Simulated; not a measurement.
# SrAl2B2, PBE: a self-consistent calculation at fixed positions

Program: an electronic-structure code (development build), plane waves with its own PAW datasets. The cell is a known structure type with other elements put in, then strained and with its atoms displaced. It was generated, and needn't be a real material.

## Input

Lengths are in Å, energies in eV and positions fractional. Keys for the starting density, mixing and convergence are left out.

```yaml
crystal:
  lattice:
    - [1.882883, 3.40013, -0.018776]
    - [-1.878458, 3.397575, 0.060502]
    - [-0.137153, 0.041676, 6.417096]
  atoms:
    - { symbol: Sr, position: [0.014985, 0.967629, 0.99801] }
    - { symbol: Al, position: [0.336072, 0.363436, 0.641049] }
    - { symbol: Al, position: [0.657222, 0.680098, 0.375597] }
    - { symbol: B, position: [0.333312, 0.313226, 0.264774] }
    - { symbol: B, position: [0.660422, 0.690869, 0.73963] }
kpoints:
  mp_grid: { grid: [6, 6, 3], shift: [0.0, 0.0, 0.5] }
magnetization:
  spin_polarized: false
scf:
  occupations: { method: fermi_dirac }
  lower_state_search: "off"
hamiltonian:
  pseudopotentials: { kind: paw }
  xc: pbe
basis:
  ecutwfc: 420
```

## Result

- Free energy: -4929.8040 eV per cell, -985.9608 eV per atom (its zero depends on the PAW datasets)
- Energy extrapolated to zero smearing: -4929.7611 eV per cell
- Valence electrons: 22
- k-points at the start of the run: 56
- Spin: not polarised

Electrons near each atom are the smooth valence density's integral over a sphere (radii in Å: Sr 1.40, Al 1.40, B 1.15). The spheres may overlap, only waves up to 11 Å⁻¹ are summed, and the values aren't ionic charges.

| Atom | Electrons |
|---|---|
| Sr 1 | 8.24 |
| Al 2 | 2.25 |
| Al 3 | 2.26 |
| B 4 | 2.62 |
| B 5 | 2.67 |

Long-wave Fourier components of the smooth valence density, as its integral over the cell times exp(-iG·r), in electrons:

| h k l | d, Å | Re | Im |
|---|---|---|---|
| 0 0 1 | 6.412 | 4.95 | 0.26 |
| 1 1 0 | 3.399 | 2.60 | 0.64 |
| 1 0 0 | 3.292 | 2.71 | -0.53 |
| 0 1 0 | 3.287 | 3.11 | 1.19 |
| 0 0 2 | 3.206 | 1.73 | 0.23 |
| 1 1 1 | 3.019 | 6.69 | 0.62 |
| 1 1 -1 | 2.987 | 3.43 | 0.35 |
| 0 1 1 | 2.978 | 2.95 | 0.85 |
| 1 0 -1 | 2.966 | 6.82 | -0.41 |
| 1 0 1 | 2.892 | 3.10 | -0.41 |
| 0 1 -1 | 2.875 | 6.65 | 0.88 |
| 1 1 2 | 2.347 | 4.09 | 0.38 |
| 0 1 2 | 2.346 | 3.90 | 0.71 |
| 1 0 -2 | 2.333 | 3.90 | -0.34 |

This state isn't known to be the ground state.
